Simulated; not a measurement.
# TeSc, a composed functional: a self-consistent calculation at fixed positions

Program: an electronic-structure code (development build), plane waves with its own PAW datasets. The cell is a known structure type with other elements put in, then strained and with its atoms displaced. It was generated, and needn't be a real material.

## Input

Lengths are in Å, energies in eV and positions fractional. Keys for the starting density, mixing and convergence are left out.

```yaml
crystal:
  lattice:
    - [-0.034448, 2.789913, 2.811869]
    - [2.841119, 0.022751, 2.75467]
    - [2.841899, 2.733494, 0.021971]
  atoms:
    - { symbol: Te, position: [0.467368, 0.509966, 0.534279] }
    - { symbol: Sc, position: [0.979377, 0.110624, 0.972054] }
kpoints:
  mp_grid: { grid: [6, 6, 6], shift: [0.0, 0.0, 0.0] }
magnetization:
  spin_polarized: false
scf:
  occupations: { method: fermi_dirac }
  lower_state_search: "off"
hamiltonian:
  pseudopotentials: { kind: paw }
  xc: { exchange: { slater: 0.4, b88: 0.6 }, correlation: vwn5 }
basis:
  ecutwfc: 420
```

## Result

- Free energy: -9102.6829 eV per cell, -4551.3415 eV per atom (its zero depends on the PAW datasets)
- Energy extrapolated to zero smearing: -9102.6578 eV per cell
- Valence electrons: 27
- k-points at the start of the run: 112
- Spin: not polarised

Electrons near each atom are the smooth valence density's integral over a sphere (radii in Å: Te 1.40, Sc 1.40). The spheres may overlap, only waves up to 11 Å⁻¹ are summed, and the values aren't ionic charges.

| Atom | Electrons |
|---|---|
| Te 1 | 14.54 |
| Sc 2 | 9.90 |

Long-wave Fourier components of the smooth valence density, as its integral over the cell times exp(-iG·r), in electrons:

| h k l | d, Å | Re | Im |
|---|---|---|---|
| 1 0 0 | 3.282 | -3.18 | -1.20 |
| 1 1 1 | 3.230 | -3.78 | -1.87 |
| 0 0 1 | 3.193 | -3.13 | 3.34 |
| 0 1 0 | 3.192 | -4.81 | -3.74 |
| 0 1 1 | 2.858 | 14.0 | -5.55 |
| 1 1 0 | 2.771 | 13.7 | -1.96 |
| 1 0 1 | 2.749 | 14.3 | 1.69 |
| 1 0 -1 | 2.002 | 9.56 | 2.26 |
| 1 -1 0 | 1.993 | 8.54 | 4.59 |
| 2 1 1 | 1.980 | 9.71 | -0.25 |
| 1 2 1 | 1.978 | 7.74 | -4.38 |
| 1 1 2 | 1.970 | 9.57 | -2.53 |
| 0 1 -1 | 1.925 | 8.10 | -2.10 |
| 1 -1 -1 | 1.729 | -1.62 | -0.27 |

This state isn't known to be the ground state.
